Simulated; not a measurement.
# Al2W2O8, RPBE: a self-consistent calculation at fixed positions

Program: an electronic-structure code (development build), plane waves with its own PAW datasets. The cell is strained, with displaced atoms. It was generated, and needn't be a real material.

## Input

Lengths are in Å, energies in eV and positions fractional. Keys for the starting density, mixing and convergence are left out.

```yaml
crystal:
  lattice:
    - [4.554184, 2.862868, 0.055157]
    - [4.502604, -2.780873, -0.010329]
    - [0.158778, -0.050442, -4.598995]
  atoms:
    - { symbol: Al, position: [0.267251, 0.251879, 0.514359] }
    - { symbol: Al, position: [0.742976, 0.740209, 0.487404] }
    - { symbol: W, position: [0.778221, 0.231413, 0.01166] }
    - { symbol: W, position: [0.22256, 0.764273, 0.99579] }
    - { symbol: O, position: [0.395312, 0.911006, 0.702035] }
    - { symbol: O, position: [0.092852, 0.598176, 0.285751] }
    - { symbol: O, position: [0.60982, 0.091293, 0.301589] }
    - { symbol: O, position: [0.902442, 0.389413, 0.708866] }
    - { symbol: O, position: [0.113526, 0.10692, 0.221497] }
    - { symbol: O, position: [0.887576, 0.891028, 0.783396] }
    - { symbol: O, position: [0.401336, 0.401392, 0.805604] }
    - { symbol: O, position: [0.582232, 0.602246, 0.191119] }
kpoints:
  mp_grid: { grid: [4, 4, 4], shift: [0.5, 0.5, 0.0] }
magnetization:
  spin_polarized: false
scf:
  occupations: { method: fermi_dirac }
  lower_state_search: "off"
hamiltonian:
  pseudopotentials: { kind: paw }
  xc: rpbe
basis:
  ecutwfc: 420
```

## Result

- Free energy: -26437.8221 eV per cell, -2203.1518 eV per atom (its zero depends on the PAW datasets)
- Energy extrapolated to zero smearing: -26437.8202 eV per cell
- Valence electrons: 82
- k-points at the start of the run: 32
- Spin: not polarised

Electrons near each atom are the smooth valence density's integral over a sphere (radii in Å: Al 1.40, W 1.40, O 0.95). The spheres may overlap, only waves up to 11 Å⁻¹ are summed, and the values aren't ionic charges.

| Atom | Electrons |
|---|---|
| Al 1 | 3.77 |
| Al 2 | 3.59 |
| W 3 | 13.61 |
| W 4 | 13.65 |
| O 5 | 5.88 |
| O 6 | 5.90 |
| O 7 | 5.90 |
| O 8 | 5.88 |
| O 9 | 5.89 |
| O 10 | 5.89 |
| O 11 | 5.87 |
| O 12 | 5.88 |

Long-wave Fourier components of the smooth valence density, as its integral over the cell times exp(-iG·r), in electrons:

| h k l | d, Å | Re | Im |
|---|---|---|---|
| 1 0 0 | 4.829 | 2.94 | -0.25 |
| 0 1 0 | 4.748 | 2.35 | -0.22 |
| 0 0 1 | 4.599 | 17.5 | -0.42 |
| 1 1 0 | 4.526 | 16.4 | 0.30 |
| 0 1 1 | 3.362 | -0.71 | 0.59 |
| 1 0 -1 | 3.336 | 1.85 | -0.14 |
| 1 0 1 | 3.324 | 2.02 | -0.34 |
| 1 1 1 | 3.275 | 19.8 | -0.12 |
| 0 1 -1 | 3.247 | 0.23 | 0.34 |
| 1 1 -1 | 3.179 | 19.6 | 0.79 |
| 1 -1 0 | 2.821 | -12.2 | 0.92 |
| 2 1 0 | 2.682 | 0.22 | 0.47 |
| 1 2 0 | 2.640 | -2.09 | -0.28 |
| 1 -1 -1 | 2.429 | -3.06 | -0.03 |

This state isn't known to be the ground state.
